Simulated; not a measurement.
# W3Al5, r2SCAN: a self-consistent calculation at fixed positions

Program: an electronic-structure code (development build), plane waves with its own PAW datasets. The cell is a crystal's, with a point defect. It was generated, and needn't be a real material.

## Input

Lengths are in Å, energies in eV and positions fractional. Keys for the starting density, mixing and convergence are left out.

```yaml
crystal:
  lattice:
    - [4.850233, 0.040367, 0.050375]
    - [-2.390157, 4.110512, -0.005632]
    - [0.07017, 0.031454, 6.7794]
  atoms:
    - { symbol: W, position: [0.497663, 0.477042, 0.179153] }
    - { symbol: W, position: [0.016157, 0.515985, 0.834658] }
    - { symbol: W, position: [0.49186, 0.001167, 0.514137] }
    - { symbol: Al, position: [0.827662, 0.158989, 0.15213] }
    - { symbol: Al, position: [0.683358, 0.850916, 0.828563] }
    - { symbol: Al, position: [0.828218, 0.651171, 0.493875] }
    - { symbol: Al, position: [0.167463, 0.844459, 0.182138] }
    - { symbol: Al, position: [0.341502, 0.179589, 0.849313] }
kpoints:
  mp_grid: { grid: [4, 4, 3], shift: [0.0, 0.0, 0.5] }
magnetization:
  spin_polarized: false
scf:
  occupations: { method: fermi_dirac, width: 0.0146 }
  lower_state_search: "off"
hamiltonian:
  pseudopotentials: { kind: paw }
  xc: r2scan
basis:
  ecutwfc: 500
```

## Result

- Free energy: -33890.6234 eV per cell, -4236.3279 eV per atom (its zero depends on the PAW datasets)
- Energy extrapolated to zero smearing: -33890.6216 eV per cell
- Valence electrons: 57
- k-points at the start of the run: 26
- Spin: not polarised

Electrons near each atom are the smooth valence density's integral over a sphere (radii in Å: W 1.40, Al 1.40). The spheres may overlap, only waves up to 11 Å⁻¹ are summed, and the values aren't ionic charges.

| Atom | Electrons |
|---|---|
| W 1 | 12.43 |
| W 2 | 12.39 |
| W 3 | 12.31 |
| Al 4 | 2.41 |
| Al 5 | 2.50 |
| Al 6 | 2.42 |
| Al 7 | 2.53 |
| Al 8 | 2.47 |

Long-wave Fourier components of the smooth valence density, as its integral over the cell times exp(-iG·r), in electrons:

| h k l | d, Å | Re | Im |
|---|---|---|---|
| 0 0 1 | 6.778 | 1.67 | 0.42 |
| 1 0 0 | 4.212 | -9.36 | -0.36 |
| 1 -1 0 | 4.152 | -9.22 | -3.08 |
| 0 1 0 | 4.130 | -7.68 | 0.45 |
| 1 0 1 | 3.615 | 9.45 | 12.4 |
| 1 -1 1 | 3.561 | 6.34 | -13.7 |
| 1 0 -1 | 3.542 | 8.33 | -13.8 |
| 0 1 1 | 3.541 | -16.9 | -0.06 |
| 1 -1 -1 | 3.520 | 8.84 | 15.4 |
| 0 1 -1 | 3.513 | -13.3 | -2.13 |
| 0 0 2 | 3.389 | -1.66 | -0.57 |
| 1 0 2 | 2.670 | -4.59 | 11.3 |
| 1 -1 2 | 2.642 | -7.34 | -8.66 |
| 0 1 2 | 2.632 | 11.1 | -1.59 |

This state isn't known to be the ground state.
